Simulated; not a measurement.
# Mn6Te6P2Cr2Se4, a composed functional: a self-consistent calculation at fixed positions

Program: an electronic-structure code (development build), plane waves with its own PAW datasets. The cell is a stack of two films. It was generated, and needn't be a real material.

## Input

Lengths are in Å, energies in eV and positions fractional. Keys for the starting density, mixing and convergence are left out.

```yaml
crystal:
  lattice:
    - [3.918598, -0.031891, -0.195096]
    - [-1.104531, 7.907049, -0.105351]
    - [-0.767414, -0.31156, 15.247529]
  atoms:
    - { symbol: Mn, position: [0.15564, 0.797651, 0.168282] }
    - { symbol: Mn, position: [0.577346, 0.623959, 0.368644] }
    - { symbol: Mn, position: [0.975769, 0.376831, 0.580371] }
    - { symbol: Mn, position: [0.984662, 0.413049, 0.062367] }
    - { symbol: Mn, position: [0.356052, 0.198791, 0.266093] }
    - { symbol: Mn, position: [0.739175, 0.972083, 0.487425] }
    - { symbol: Te, position: [0.351156, 0.151942, 0.096023] }
    - { symbol: Te, position: [0.734377, 0.96544, 0.314206] }
    - { symbol: Te, position: [0.142818, 0.703337, 0.521523] }
    - { symbol: Te, position: [0.610263, 0.679147, 0.044189] }
    - { symbol: Te, position: [0.016736, 0.449148, 0.263204] }
    - { symbol: Te, position: [0.413334, 0.257801, 0.47222] }
    - { symbol: P, position: [0.070722, 0.74049, 0.753808] }
    - { symbol: P, position: [0.615189, 0.502609, 0.920901] }
    - { symbol: Cr, position: [0.093884, 0.268218, 0.743287] }
    - { symbol: Cr, position: [0.583932, 0.019958, 0.905824] }
    - { symbol: Se, position: [0.581972, 0.036766, 0.770913] }
    - { symbol: Se, position: [0.119749, 0.802299, 0.916645] }
    - { symbol: Se, position: [0.611968, 0.469093, 0.735418] }
    - { symbol: Se, position: [0.112202, 0.27875, 0.900334] }
kpoints:
  mp_grid: { grid: [5, 3, 2], shift: [0.5, 0.5, 0.0] }
magnetization:
  spin_polarized: false
scf:
  occupations: { method: fermi_dirac }
  lower_state_search: "off"
hamiltonian:
  pseudopotentials: { kind: paw }
  xc: { exchange: r2scan, correlation: pbe }
total_charge: -2
basis:
  ecutwfc: 500
```

## Result

- Free energy: -95540.5792 eV per cell, -4777.0290 eV per atom (its zero depends on the PAW datasets)
- Energy extrapolated to zero smearing: -95540.1144 eV per cell
- Valence electrons: 290
- k-points at the start of the run: 16
- Spin: not polarised

Electrons near each atom are the smooth valence density's integral over a sphere (radii in Å: Mn 1.40, Te 1.40, P 1.39, Cr 1.40, Se 1.40). The spheres may overlap, only waves up to 11 Å⁻¹ are summed, and the values aren't ionic charges.

| Atom | Electrons |
|---|---|
| Mn 1 | 13.93 |
| Mn 2 | 13.97 |
| Mn 3 | 14.15 |
| Mn 4 | 14.14 |
| Mn 5 | 14.34 |
| Mn 6 | 14.06 |
| Te 7 | 14.17 |
| Te 8 | 14.20 |
| Te 9 | 14.11 |
| Te 10 | 14.32 |
| Te 11 | 14.19 |
| Te 12 | 14.18 |
| P 13 | 4.12 |
| P 14 | 4.55 |
| Cr 15 | 13.29 |
| Cr 16 | 13.58 |
| Se 17 | 15.36 |
| Se 18 | 15.18 |
| Se 19 | 15.06 |
| Se 20 | 15.20 |

Long-wave Fourier components of the smooth valence density, as its integral over the cell times exp(-iG·r), in electrons:

| h k l | d, Å | Re | Im |
|---|---|---|---|
| 0 0 1 | 15.181 | 13.5 | -4.87 |
| 0 1 0 | 7.893 | -3.09 | -22.6 |
| 0 0 2 | 7.590 | 2.86 | 20.9 |
| 0 1 -1 | 7.125 | -9.91 | 3.28 |
| 0 1 1 | 6.886 | 21.6 | 1.84 |
| 0 1 -2 | 5.588 | 1.64 | -4.28 |
| 0 1 2 | 5.361 | -6.73 | 47.5 |
| 0 0 3 | 5.060 | -16.1 | -3.06 |
| 0 1 -3 | 4.343 | -26.3 | -6.86 |
| 0 1 3 | 4.182 | -30.0 | 9.68 |
| 0 2 0 | 3.946 | -13.6 | 11.6 |
| 1 0 0 | 3.861 | 1.86 | -7.76 |
| 0 2 -1 | 3.859 | 3.37 | -6.67 |
| 1 0 -1 | 3.839 | 14.9 | -21.9 |

This state isn't known to be the ground state.
